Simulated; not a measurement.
# Cu8O4, PBE: a self-consistent calculation at fixed positions

Program: an electronic-structure code (development build), plane waves with its own PAW datasets. The cell is strained, with displaced atoms. It was generated, and needn't be a real material.

## Input

Lengths are in Å, energies in eV and positions fractional. Keys for the starting density, mixing and convergence are left out.

```yaml
crystal:
  lattice:
    - [4.241997, -0.003675, -4.22739]
    - [-0.001313, 4.254552, 0.002362]
    - [4.241551, 0.00105, 4.226944]
  atoms:
    - { symbol: Cu, position: [0.994998, 0.256444, 0.25155] }
    - { symbol: Cu, position: [0.498358, 0.249944, 0.744359] }
    - { symbol: Cu, position: [0.247293, 0.755436, 0.00107] }
    - { symbol: Cu, position: [0.749185, 0.751346, 0.497819] }
    - { symbol: Cu, position: [0.248382, 0.74518, 0.501779] }
    - { symbol: Cu, position: [0.746476, 0.748095, 0.996759] }
    - { symbol: Cu, position: [0.000828, 0.25207, 0.75234] }
    - { symbol: Cu, position: [0.500473, 0.2519, 0.245942] }
    - { symbol: O, position: [0.005599, 0.999428, 0.997296] }
    - { symbol: O, position: [0.502729, 0.997335, 0.496714] }
    - { symbol: O, position: [0.005583, 0.50309, 0.504535] }
    - { symbol: O, position: [0.494818, 0.500451, 0.998083] }
kpoints:
  mp_grid: { grid: [3, 4, 3], shift: [0.5, 0.0, 0.5] }
magnetization:
  spin_polarized: false
scf:
  occupations: { method: fermi_dirac }
  lower_state_search: "off"
hamiltonian:
  pseudopotentials: { kind: paw }
  xc: pbe
basis:
  ecutwfc: 420
```

## Result

- Free energy: -55265.7949 eV per cell, -4605.4829 eV per atom (its zero depends on the PAW datasets)
- Energy extrapolated to zero smearing: -55265.7921 eV per cell
- Valence electrons: 176
- k-points at the start of the run: 19
- Spin: not polarised

Electrons near each atom are the smooth valence density's integral over a sphere (radii in Å: Cu 1.40, O 0.95). The spheres may overlap, only waves up to 11 Å⁻¹ are summed, and the values aren't ionic charges.

| Atom | Electrons |
|---|---|
| Cu 1 | 18.86 |
| Cu 2 | 18.93 |
| Cu 3 | 19.10 |
| Cu 4 | 18.96 |
| Cu 5 | 19.05 |
| Cu 6 | 18.86 |
| Cu 7 | 19.02 |
| Cu 8 | 18.96 |
| O 9 | 5.74 |
| O 10 | 5.74 |
| O 11 | 5.76 |
| O 12 | 5.74 |

Long-wave Fourier components of the smooth valence density, as the integral over the cell of the density times exp(-iG·r), in electrons:

| h k l | d, Å | Re | Im |
|---|---|---|---|
| 1 0 0 | 5.989 | -0.01 | -0.14 |
| 0 0 1 | 5.988 | -0.08 | 0.39 |
| 0 1 0 | 4.255 | -1.06 | 0.22 |
| 1 0 1 | 4.242 | 0.88 | 0.02 |
| 1 0 -1 | 4.227 | -0.71 | -0.55 |
| 1 -1 0 | 3.470 | -0.92 | 0.07 |
| 0 1 1 | 3.469 | 0.51 | 0.32 |
| 0 1 -1 | 3.468 | 0.84 | -0.46 |
| 1 1 0 | 3.466 | -0.35 | 0.14 |
| 1 -1 1 | 3.005 | 17.5 | -0.04 |
| 1 1 1 | 3.003 | 17.5 | -2.30 |
| 1 -1 -1 | 3.000 | 17.5 | -2.19 |
| 1 1 -1 | 2.997 | 17.5 | -1.41 |
| 2 0 0 | 2.994 | 17.4 | -1.10 |

This state isn't known to be the ground state.
